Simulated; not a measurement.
# Mn4Dy2, r2SCAN: a self-consistent calculation at fixed positions

Program: an electronic-structure code (development build), plane waves with its own PAW datasets. The cell is a known structure type with other elements put in, at an estimated volume. It was generated, and needn't be a real material.

## Input

Lengths are in Å, energies in eV and positions fractional. Keys for the starting density, mixing and convergence are left out.

```yaml
crystal:
  lattice:
    - [3.95739361, 6.85440575, 0.0]
    - [-1.9786968, 3.42720287, 0.0]
    - [0.0, 0.0, 3.83204663]
  atoms:
    - { symbol: Mn, position: [0.16665, 0.3334, 0.5], spin: 4.5 }
    - { symbol: Mn, position: [0.66665, 0.3334, 0.5], spin: -4.5 }
    - { symbol: Mn, position: [0.3333, 0.6667, 0.5], spin: 4.5 }
    - { symbol: Mn, position: [0.8333, 0.6667, 0.5], spin: -4.5 }
    - { symbol: Dy, position: [0.0, 0.0, 0.0], spin: 5.0 }
    - { symbol: Dy, position: [0.5, 0.0, 0.0], spin: -5.0 }
kpoints:
  mp_grid: { grid: [3, 5, 5], shift: [0.5, 0.5, 0.0] }
magnetization:
  spin_polarized: true
scf:
  occupations: { method: fermi_dirac }
hamiltonian:
  pseudopotentials: { kind: paw }
  xc: r2scan
basis:
  ecutwfc: 500
```

## Result

- Free energy: -36850.4986 eV per cell, -6141.7498 eV per atom (its zero depends on the PAW datasets)
- Energy extrapolated to zero smearing: -36850.4071 eV per cell
- Valence electrons: 100
- k-points at the start of the run: 38 (the crystal's symmetry wasn't imposed)
- Spin: collinear
- Total spin moment of the cell: about 0.0 μB

Electrons near each atom are the smooth valence density's integral over a sphere (radii in Å: Mn 1.40, Dy 1.40). The spheres may overlap, only waves up to 11 Å⁻¹ are summed, and the values aren't ionic charges. The spin moments are the program's own, from other spheres that don't overlap.

| Atom | Electrons | Spin moment, μB |
|---|---|---|
| Mn 1 | 14.83 | 2.80 |
| Mn 2 | 14.83 | 2.81 |
| Mn 3 | 14.83 | -2.79 |
| Mn 4 | 14.83 | -2.81 |
| Dy 5 | 17.89 | 5.01 |
| Dy 6 | 17.89 | -5.01 |

Long-wave Fourier components of the smooth valence density, as the integral over the cell of the density times exp(-iG·r), in electrons:

| h k l | d, Å | Re | Im |
|---|---|---|---|
| 0 0 1 | 3.832 | -18.1 | 0.00 |
| 2 0 0 | 3.427 | 5.00 | 0.00 |
| 0 1 0 | 3.427 | 5.00 | 0.01 |
| 2 1 0 | 3.427 | 5.01 | 0.00 |
| 2 0 1 | 2.555 | 40.5 | 0.01 |
| 2 0 -1 | 2.555 | 40.5 | 0.01 |
| 0 1 1 | 2.555 | 40.5 | -0.01 |
| 0 1 -1 | 2.555 | 40.5 | -0.01 |
| 2 1 1 | 2.555 | 40.5 | 0.00 |
| 2 1 -1 | 2.555 | 40.5 | 0.00 |
| 3 0 0 | 2.285 | 0.00 | 0.05 |
| 2 -1 0 | 1.979 | 46.3 | 0.02 |
| 4 1 0 | 1.979 | 46.3 | 0.01 |
| 2 2 0 | 1.979 | 46.3 | -0.01 |

This state isn't known to be the ground state. An open f shell has many self-consistent states, and a run often ends in a higher one.
